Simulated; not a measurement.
# Cl6Dy2, a composed functional: a self-consistent calculation at fixed positions

Program: an electronic-structure code (development build), plane waves with its own PAW datasets. The cell is strained, with displaced atoms. It was generated, and needn't be a real material.

## Input

Lengths are in Å, energies in eV and positions fractional. Keys for the starting density, mixing and convergence are left out.

```yaml
crystal:
  lattice:
    - [3.73389, 0.005943, 0.01079]
    - [1.857746, -5.763479, 0.028364]
    - [-0.024054, 0.033076, -8.312071]
  atoms:
    - { symbol: Cl, position: [0.598113, 0.837758, 0.744737] }
    - { symbol: Cl, position: [0.462251, 0.193799, 0.274205] }
    - { symbol: Cl, position: [0.074478, 0.722814, 0.425047] }
    - { symbol: Cl, position: [0.839506, 0.288933, 0.915849] }
    - { symbol: Cl, position: [0.874678, 0.291108, 0.571109] }
    - { symbol: Cl, position: [0.213711, 0.673145, 0.0563] }
    - { symbol: Dy, position: [0.291313, 0.496297, 0.752614] }
    - { symbol: Dy, position: [0.758109, 0.485929, 0.23692] }
kpoints:
  mp_grid: { grid: [5, 3, 2], shift: [0.0, 0.5, 0.0] }
magnetization:
  spin_polarized: false
scf:
  occupations: { method: fermi_dirac }
  lower_state_search: standard
hamiltonian:
  pseudopotentials: { kind: paw }
  xc: { exchange: r2scan, correlation: pbesol }
basis:
  ecutwfc: 500
```

## Result

- Free energy: -27787.9693 eV per cell, -3473.4962 eV per atom (its zero depends on the PAW datasets)
- Energy extrapolated to zero smearing: -27787.7079 eV per cell
- Valence electrons: 82
- k-points at the start of the run: 16
- Spin: not polarised

Electrons near each atom are the smooth valence density's integral over a sphere (radii in Å: Cl 1.28, Dy 1.40). The spheres may overlap, only waves up to 11 Å⁻¹ are summed, and the values aren't ionic charges.

| Atom | Electrons |
|---|---|
| Cl 1 | 6.29 |
| Cl 2 | 6.38 |
| Cl 3 | 6.30 |
| Cl 4 | 6.39 |
| Cl 5 | 6.33 |
| Cl 6 | 6.38 |
| Dy 7 | 17.77 |
| Dy 8 | 17.84 |

Long-wave Fourier components of the smooth valence density, as the integral over the cell of the density times exp(-iG·r), in electrons:

| h k l | d, Å | Re | Im |
|---|---|---|---|
| 0 0 1 | 8.312 | 0.62 | 1.03 |
| 0 1 0 | 5.766 | -35.3 | -2.73 |
| 0 1 -1 | 4.756 | -1.59 | -0.55 |
| 0 1 1 | 4.720 | -5.05 | 1.31 |
| 0 0 2 | 4.156 | -27.4 | 0.46 |
| 1 0 0 | 3.556 | -0.46 | 2.54 |
| 1 1 0 | 3.549 | 7.13 | 1.63 |
| 0 1 -2 | 3.384 | 19.8 | -0.24 |
| 0 1 2 | 3.359 | 20.9 | 4.99 |
| 1 1 -1 | 3.273 | 18.5 | -3.43 |
| 1 0 -1 | 3.273 | -20.0 | 2.42 |
| 1 0 1 | 3.265 | 15.2 | -3.87 |
| 1 1 1 | 3.255 | -12.6 | 0.17 |
| 0 2 0 | 2.883 | 9.44 | 2.98 |

This state isn't known to be the ground state. Spin polarisation was switched off, and a magnetic state may lie much lower.
